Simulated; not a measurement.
# O3PbTi, PBE: a self-consistent calculation at fixed positions

Program: an electronic-structure code (development build), plane waves with its own PAW datasets. The cell is strained, with displaced atoms. It was generated, and needn't be a real material.

## Input

Lengths are in Å, energies in eV and positions fractional. Keys for the starting density, mixing and convergence are left out.

```yaml
crystal:
  lattice:
    - [3.89813076, -0.00074636, -0.00057427]
    - [-0.00074636, 3.90188214, 0.0003928]
    - [-0.00060823, 0.00041603, 4.12725748]
  atoms:
    - { symbol: O, position: [0.50512716, 0.99788167, 0.61577138] }
    - { symbol: O, position: [0.99508066, 0.49616937, 0.6116189] }
    - { symbol: O, position: [0.49884753, 0.50558762, 0.134801] }
    - { symbol: Pb, position: [0.99518224, 0.99541245, 0.99655689] }
    - { symbol: Ti, position: [0.50016842, 0.50397577, 0.52816687] }
kpoints:
  mp_grid: { grid: [5, 5, 4], shift: [0.0, 0.5, 0.5] }
magnetization:
  spin_polarized: false
scf:
  occupations: { method: fermi_dirac }
  lower_state_search: "off"
hamiltonian:
  pseudopotentials: { kind: paw }
  xc: pbe
basis:
  ecutwfc: 420
```

## Result

- Free energy: -16112.1394 eV per cell, -3222.4279 eV per atom (its zero depends on the PAW datasets)
- Energy extrapolated to zero smearing: -16112.1394 eV per cell
- Valence electrons: 44
- k-points at the start of the run: 50
- Spin: not polarised

Electrons near each atom are the smooth valence density's integral over a sphere (radii in Å: O 0.95, Pb 1.40, Ti 1.40). The spheres may overlap, only waves up to 11 Å⁻¹ are summed, and the values aren't ionic charges.

| Atom | Electrons |
|---|---|
| O 1 | 5.71 |
| O 2 | 5.71 |
| O 3 | 5.81 |
| Pb 4 | 11.84 |
| Ti 5 | 12.58 |

Long-wave Fourier components of the smooth valence density, as the integral over the cell of the density times exp(-iG·r), in electrons:

| h k l | d, Å | Re | Im |
|---|---|---|---|
| 0 0 1 | 4.127 | -3.52 | 4.64 |
| 0 1 0 | 3.902 | -4.35 | 0.61 |
| 1 0 0 | 3.898 | -4.36 | 0.58 |
| 0 1 1 | 2.836 | 11.1 | 2.43 |
| 0 1 -1 | 2.835 | 10.9 | -2.09 |
| 1 0 -1 | 2.834 | 11.1 | -2.12 |
| 1 0 1 | 2.833 | 10.7 | 2.06 |
| 1 -1 0 | 2.758 | 9.26 | 0.52 |
| 1 1 0 | 2.757 | 9.25 | -0.06 |
| 1 -1 -1 | 2.294 | 7.61 | 6.24 |
| 1 -1 1 | 2.293 | 7.60 | -6.50 |
| 1 1 -1 | 2.293 | 7.57 | 6.87 |
| 1 1 1 | 2.293 | 7.63 | -5.87 |
| 0 0 2 | 2.064 | 9.64 | -11.0 |

This state isn't known to be the ground state.
